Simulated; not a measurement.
# Be2Te5Pb3, PBE: a self-consistent calculation at fixed positions

Program: an electronic-structure code (development build), plane waves with its own PAW datasets. The cell is a stack of two films. It was generated, and needn't be a real material.

## Input

Lengths are in Å, energies in eV and positions fractional. Keys for the starting density, mixing and convergence are left out.

```yaml
crystal:
  lattice:
    - [5.87107, -0.072659, 0.132078]
    - [0.051377, -4.339509, -0.028823]
    - [0.252897, 0.078048, 11.517392]
  atoms:
    - { symbol: Be, position: [0.833425, 0.557474, 0.081099] }
    - { symbol: Be, position: [0.324239, 0.074527, 0.244627] }
    - { symbol: Te, position: [0.070641, 0.021912, 0.071253] }
    - { symbol: Te, position: [0.580631, 0.571424, 0.240481] }
    - { symbol: Te, position: [0.797276, 0.999898, 0.441541] }
    - { symbol: Te, position: [0.307901, 0.475997, 0.645014] }
    - { symbol: Te, position: [0.794255, 0.022701, 0.867281] }
    - { symbol: Pb, position: [0.275477, 0.981742, 0.451854] }
    - { symbol: Pb, position: [0.77631, 0.52433, 0.667811] }
    - { symbol: Pb, position: [0.259056, 0.047342, 0.865231] }
kpoints:
  mp_grid: { grid: [3, 4, 2], shift: [0.5, 0.0, 0.5] }
magnetization:
  spin_polarized: false
scf:
  occupations: { method: fermi_dirac }
  lower_state_search: "off"
hamiltonian:
  pseudopotentials: { kind: paw }
  xc: pbe
basis:
  ecutwfc: 420
```

## Result

- Free energy: -70801.4846 eV per cell, -7080.1485 eV per atom (its zero depends on the PAW datasets)
- Energy extrapolated to zero smearing: -70801.4153 eV per cell
- Valence electrons: 126
- k-points at the start of the run: 12
- Spin: not polarised

Electrons near each atom are the smooth valence density's integral over a sphere (radii in Å: Be 1.31, Te 1.40, Pb 1.40). The spheres may overlap, only waves up to 11 Å⁻¹ are summed, and the values aren't ionic charges.

| Atom | Electrons |
|---|---|
| Be 1 | 1.63 |
| Be 2 | 1.64 |
| Te 3 | 14.30 |
| Te 4 | 14.16 |
| Te 5 | 14.11 |
| Te 6 | 14.15 |
| Te 7 | 14.21 |
| Pb 8 | 12.06 |
| Pb 9 | 11.99 |
| Pb 10 | 12.16 |

Long-wave Fourier components of the smooth valence density, as its integral over the cell times exp(-iG·r), in electrons:

| h k l | d, Å | Re | Im |
|---|---|---|---|
| 0 0 1 | 11.508 | -7.51 | 10.8 |
| 1 0 0 | 5.865 | 2.71 | 2.73 |
| 0 0 2 | 5.754 | 1.80 | 4.03 |
| 1 0 1 | 5.323 | 16.3 | 4.03 |
| 1 0 -1 | 5.134 | 8.68 | -7.61 |
| 0 1 0 | 4.338 | 22.8 | -0.33 |
| 1 0 2 | 4.202 | 10.0 | -9.75 |
| 0 1 -1 | 4.079 | 6.82 | -0.68 |
| 0 1 1 | 4.040 | 22.5 | -8.36 |
| 1 0 -2 | 4.019 | 27.3 | -8.34 |
| 0 0 3 | 3.836 | -7.55 | -1.00 |
| 1 1 0 | 3.530 | 17.6 | -10.1 |
| 0 1 -2 | 3.488 | 32.2 | -45.5 |
| 1 -1 0 | 3.447 | 29.6 | -0.57 |

This state isn't known to be the ground state.
